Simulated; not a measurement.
# La2GeMgO6, a composed functional: a self-consistent calculation at fixed positions

Program: an electronic-structure code (development build), plane waves with its own PAW datasets. The cell is strained, with displaced atoms. It was generated, and needn't be a real material.

## Input

Lengths are in Å, energies in eV and positions fractional. Keys for the starting density, mixing and convergence are left out.

```yaml
crystal:
  lattice:
    - [2.905445, 1.725426, 4.61466]
    - [-2.711126, 1.722877, 4.49503]
    - [0.094952, -3.180772, 4.459029]
  atoms:
    - { symbol: La, position: [0.754528, 0.755684, 0.751827] }
    - { symbol: Ge, position: [0.511634, 0.514702, 0.487373] }
    - { symbol: Mg, position: [0.013619, 0.002848, 0.991555] }
    - { symbol: O, position: [0.686464, 0.258547, 0.784162] }
    - { symbol: O, position: [0.78465, 0.689362, 0.262057] }
    - { symbol: O, position: [0.258813, 0.79881, 0.670878] }
    - { symbol: O, position: [0.209475, 0.308484, 0.743257] }
    - { symbol: O, position: [0.729027, 0.226128, 0.297295] }
    - { symbol: O, position: [0.315668, 0.737924, 0.212382] }
    - { symbol: La, position: [0.25801, 0.251772, 0.23928] }
kpoints:
  mp_grid: { grid: [4, 4, 4], shift: [0.5, 0.5, 0.5] }
magnetization:
  spin_polarized: false
scf:
  occupations: { method: fermi_dirac }
  lower_state_search: "off"
hamiltonian:
  pseudopotentials: { kind: paw }
  xc: { exchange: rpw86, correlation: lyp }
basis:
  ecutwfc: 420
```

## Result

- Free energy: -22320.9204 eV per cell, -2232.0920 eV per atom (its zero depends on the PAW datasets)
- Energy extrapolated to zero smearing: -22320.9204 eV per cell
- Valence electrons: 82
- k-points at the start of the run: 32
- Spin: not polarised

Electrons near each atom are the smooth valence density's integral over a sphere (radii in Å: La 1.40, Ge 1.40, Mg 1.40, O 0.95). The spheres may overlap, only waves up to 11 Å⁻¹ are summed, and the values aren't ionic charges.

| Atom | Electrons |
|---|---|
| La 1 | 8.08 |
| Ge 2 | 14.57 |
| Mg 3 | 9.62 |
| O 4 | 5.75 |
| O 5 | 5.77 |
| O 6 | 5.79 |
| O 7 | 5.73 |
| O 8 | 5.76 |
| O 9 | 5.77 |
| La 10 | 8.10 |

Long-wave Fourier components of the smooth valence density, as its integral over the cell times exp(-iG·r), in electrons:

| h k l | d, Å | Re | Im |
|---|---|---|---|
| 1 0 0 | 4.668 | -6.05 | 0.14 |
| 0 1 0 | 4.559 | -5.10 | 0.60 |
| 0 0 1 | 4.553 | -4.92 | -0.82 |
| 1 1 1 | 4.517 | -6.50 | 0.45 |
| 1 1 0 | 4.048 | 16.2 | -2.49 |
| 1 0 1 | 3.989 | 16.6 | 1.31 |
| 0 1 1 | 3.853 | 16.7 | -0.03 |
| 2 1 1 | 2.858 | 15.7 | -2.41 |
| 0 1 -1 | 2.825 | 13.5 | -3.90 |
| 1 0 -1 | 2.824 | 13.8 | -2.81 |
| 1 -1 0 | 2.806 | 13.9 | -1.19 |
| 1 2 1 | 2.759 | 15.0 | -2.23 |
| 1 1 2 | 2.737 | 15.1 | -1.62 |
| 2 1 0 | 2.456 | -11.1 | 0.73 |

This state isn't known to be the ground state.
